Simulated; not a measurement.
# NaZn4P3, PBE: a self-consistent calculation at fixed positions

Program: an electronic-structure code (development build), plane waves with its own PAW datasets. The cell is a known structure type with other elements put in, at an estimated volume. It was generated, and needn't be a real material.

## Input

Lengths are in Å, energies in eV and positions fractional. Keys for the starting density, mixing and convergence are left out.

```yaml
crystal:
  lattice:
    - [2.007971, 3.477902, 0.0]
    - [-2.007971, 3.477902, 0.0]
    - [0.0, -2.318602, 10.550186]
  atoms:
    - { symbol: Na, position: [0.5, 0.5, 0.5] }
    - { symbol: Zn, position: [0.09206, 0.09206, 0.27618] }
    - { symbol: Zn, position: [0.90794, 0.90794, 0.72382] }
    - { symbol: Zn, position: [0.3006, 0.3006, 0.9018] }
    - { symbol: Zn, position: [0.6994, 0.6994, 0.0982] }
    - { symbol: P, position: [0.22599, 0.22599, 0.67797] }
    - { symbol: P, position: [0.77401, 0.77401, 0.32203] }
    - { symbol: P, position: [0.0, 0.0, 0.0] }
kpoints:
  mp_grid: { grid: [5, 5, 2], shift: [0.0, 0.0, 0.0] }
magnetization:
  spin_polarized: false
scf:
  occupations: { method: fermi_dirac }
  lower_state_search: "off"
hamiltonian:
  pseudopotentials: { kind: paw }
  xc: pbe
basis:
  ecutwfc: 420
```

## Result

- Free energy: -17031.8988 eV per cell, -2128.9874 eV per atom (its zero depends on the PAW datasets)
- Energy extrapolated to zero smearing: -17031.8923 eV per cell
- Valence electrons: 72
- k-points at the start of the run: 18
- Spin: not polarised

Electrons near each atom are the smooth valence density's integral over a sphere (radii in Å: Na 1.40, Zn 1.40, P 1.39). The spheres may overlap, only waves up to 11 Å⁻¹ are summed, and the values aren't ionic charges.

| Atom | Electrons |
|---|---|
| Na 1 | 8.27 |
| Zn 2 | 11.39 |
| Zn 3 | 11.39 |
| Zn 4 | 11.27 |
| Zn 5 | 11.27 |
| P 6 | 4.67 |
| P 7 | 4.67 |
| P 8 | 4.61 |

Long-wave Fourier components of the smooth valence density, as its integral over the cell times exp(-iG·r), in electrons:

| h k l | d, Å | Re | Im |
|---|---|---|---|
| 0 0 1 | 10.550 | 6.95 | 0.00 |
| 0 0 2 | 5.275 | -5.97 | 0.00 |
| 0 0 3 | 3.517 | 3.80 | 0.00 |
| 1 0 0 | 3.457 | 5.56 | 0.00 |
| 0 1 0 | 3.457 | 5.56 | 0.00 |
| 1 1 -1 | 3.457 | 5.57 | 0.00 |
| 1 0 -1 | 3.397 | -2.38 | 0.00 |
| 0 1 -1 | 3.397 | -2.38 | 0.00 |
| 1 1 0 | 3.397 | -2.38 | 0.00 |
| 0 1 1 | 3.184 | 5.63 | 0.00 |
| 1 0 1 | 3.184 | 5.63 | 0.00 |
| 1 1 -2 | 3.184 | 5.63 | 0.00 |
| 0 1 -2 | 3.048 | -35.6 | 0.00 |
| 1 0 -2 | 3.048 | -35.6 | 0.00 |

This state isn't known to be the ground state.
